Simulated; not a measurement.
# Cr4As4S4, a composed functional: a self-consistent calculation at fixed positions

Program: an electronic-structure code (development build), plane waves with its own PAW datasets. The cell is a known structure type with other elements put in, at an estimated volume. It was generated, and needn't be a real material.

## Input

Lengths are in Å, energies in eV and positions fractional. Keys for the starting density, mixing and convergence are left out.

```yaml
crystal:
  lattice:
    - [5.75329695, 0.0, 0.0]
    - [0.0, 5.75329695, 0.0]
    - [0.0, 0.0, 5.75329695]
  atoms:
    - { symbol: Cr, position: [0.9944, 0.9944, 0.9944] }
    - { symbol: Cr, position: [0.5056, 0.0056, 0.4944] }
    - { symbol: Cr, position: [0.4944, 0.5056, 0.0056] }
    - { symbol: Cr, position: [0.0056, 0.4944, 0.5056] }
    - { symbol: As, position: [0.6182, 0.6182, 0.6182] }
    - { symbol: As, position: [0.8818, 0.3818, 0.1182] }
    - { symbol: As, position: [0.1182, 0.8818, 0.3818] }
    - { symbol: As, position: [0.3818, 0.1182, 0.8818] }
    - { symbol: S, position: [0.3849, 0.3849, 0.3849] }
    - { symbol: S, position: [0.1151, 0.6151, 0.8849] }
    - { symbol: S, position: [0.8849, 0.1151, 0.6151] }
    - { symbol: S, position: [0.6151, 0.8849, 0.1151] }
kpoints:
  mp_grid: { grid: [3, 3, 3], shift: [0.0, 0.0, 0.0] }
magnetization:
  spin_polarized: false
scf:
  occupations: { method: methfessel_paxton, width: 0.2658 }
  lower_state_search: "off"
hamiltonian:
  pseudopotentials: { kind: paw }
  xc: { exchange: { rpw86: 0.76, rpbe: 0.24 }, correlation: pbe }
basis:
  ecutwfc: 420
```

## Result

- Free energy: -36767.5163 eV per cell, -3063.9597 eV per atom (its zero depends on the PAW datasets)
- Energy extrapolated to zero smearing: -36767.4991 eV per cell
- Valence electrons: 140
- k-points at the start of the run: 4
- Spin: not polarised

Electrons near each atom are the smooth valence density's integral over a sphere (radii in Å: Cr 1.40, As 1.40, S 1.32). The spheres may overlap, only waves up to 11 Å⁻¹ are summed, and the values aren't ionic charges.

| Atom | Electrons |
|---|---|
| Cr 1 | 13.69 |
| Cr 2 | 13.69 |
| Cr 3 | 13.69 |
| Cr 4 | 13.69 |
| As 5 | 14.31 |
| As 6 | 14.31 |
| As 7 | 14.31 |
| As 8 | 14.31 |
| S 9 | 5.54 |
| S 10 | 5.54 |
| S 11 | 5.54 |
| S 12 | 5.54 |

Long-wave Fourier components of the smooth valence density, as its integral over the cell times exp(-iG·r), in electrons:

| h k l | d, Å | Re | Im |
|---|---|---|---|
| 0 1 1 | 4.068 | 0.00 | -14.5 |
| 0 1 -1 | 4.068 | 0.00 | -14.5 |
| 1 0 1 | 4.068 | 0.00 | -14.5 |
| 1 0 -1 | 4.068 | 0.00 | 14.5 |
| 1 1 0 | 4.068 | 0.00 | -14.5 |
| 1 -1 0 | 4.068 | 0.00 | -14.5 |
| 1 1 1 | 3.322 | 17.8 | -9.63 |
| 1 1 -1 | 3.322 | 17.8 | 9.63 |
| 1 -1 1 | 3.322 | 17.8 | 9.63 |
| 1 -1 -1 | 3.322 | 17.8 | -9.63 |
| 0 0 2 | 2.877 | 40.9 | 0.00 |
| 0 2 0 | 2.877 | 40.9 | 0.00 |
| 2 0 0 | 2.877 | 40.9 | 0.00 |
| 0 1 2 | 2.573 | 0.00 | 22.9 |

This state isn't known to be the ground state.
